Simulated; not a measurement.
# N2Na5IrS, r2SCAN: a self-consistent calculation at fixed positions

Program: an electronic-structure code (development build), plane waves with its own PAW datasets. The cell is a known structure type with other elements put in, at an estimated volume. It was generated, and needn't be a real material.

## Input

Lengths are in Å, energies in eV and positions fractional. Keys for the starting density, mixing and convergence are left out.

```yaml
crystal:
  lattice:
    - [4.614531, 0.0, 0.0]
    - [0.0, 4.614531, 0.0]
    - [0.0, 0.0, 8.308082]
  atoms:
    - { symbol: "N", position: [0.0, 0.0, 0.2198] }
    - { symbol: "N", position: [0.0, 0.0, 0.7802] }
    - { symbol: Na, position: [0.5, 0.0, 0.2622] }
    - { symbol: Na, position: [0.0, 0.5, 0.2622] }
    - { symbol: Na, position: [0.5, 0.0, 0.7378] }
    - { symbol: Na, position: [0.0, 0.5, 0.7378] }
    - { symbol: Ir, position: [0.0, 0.0, 0.0] }
    - { symbol: Na, position: [0.0, 0.0, 0.5] }
    - { symbol: S, position: [0.5, 0.5, 0.5] }
kpoints:
  mp_grid: { grid: [4, 4, 2], shift: [0.5, 0.5, 0.5] }
magnetization:
  spin_polarized: false
scf:
  occupations: { method: fermi_dirac, width: 0.0109 }
  lower_state_search: "off"
hamiltonian:
  pseudopotentials: { kind: paw }
  xc: r2scan
basis:
  ecutwfc: 500
```

## Result

- Free energy: -21071.4994 eV per cell, -2341.2777 eV per atom (its zero depends on the PAW datasets)
- Energy extrapolated to zero smearing: -21071.4994 eV per cell
- Valence electrons: 78
- k-points at the start of the run: 3
- Spin: not polarised

Electrons near each atom are the smooth valence density's integral over a sphere (radii in Å: N 1.02, Na 1.40, Ir 1.40, S 1.32). The spheres may overlap, only waves up to 11 Å⁻¹ are summed, and the values aren't ionic charges.

| Atom | Electrons |
|---|---|
| N 1 | 4.93 |
| N 2 | 4.93 |
| Na 3 | 8.37 |
| Na 4 | 8.37 |
| Na 5 | 8.37 |
| Na 6 | 8.37 |
| Ir 7 | 16.45 |
| Na 8 | 8.39 |
| S 9 | 5.26 |

Long-wave Fourier components of the smooth valence density, as its integral over the cell times exp(-iG·r), in electrons:

| h k l | d, Å | Re | Im |
|---|---|---|---|
| 0 0 1 | 8.308 | 1.04 | 0.00 |
| 0 1 0 | 4.614 | 25.3 | 0.00 |
| 1 0 0 | 4.614 | 25.3 | 0.00 |
| 0 0 2 | 4.154 | -12.8 | 0.00 |
| 0 1 1 | 4.034 | 10.6 | 0.00 |
| 0 1 -1 | 4.034 | 10.6 | 0.00 |
| 1 0 1 | 4.034 | 10.6 | 0.00 |
| 1 0 -1 | 4.034 | 10.6 | 0.00 |
| 1 1 0 | 3.263 | 0.36 | 0.00 |
| 1 -1 0 | 3.263 | 0.36 | 0.00 |
| 0 1 2 | 3.087 | 7.41 | 0.00 |
| 0 1 -2 | 3.087 | 7.41 | 0.00 |
| 1 0 2 | 3.087 | 7.41 | 0.00 |
| 1 0 -2 | 3.087 | 7.41 | 0.00 |

This state isn't known to be the ground state.
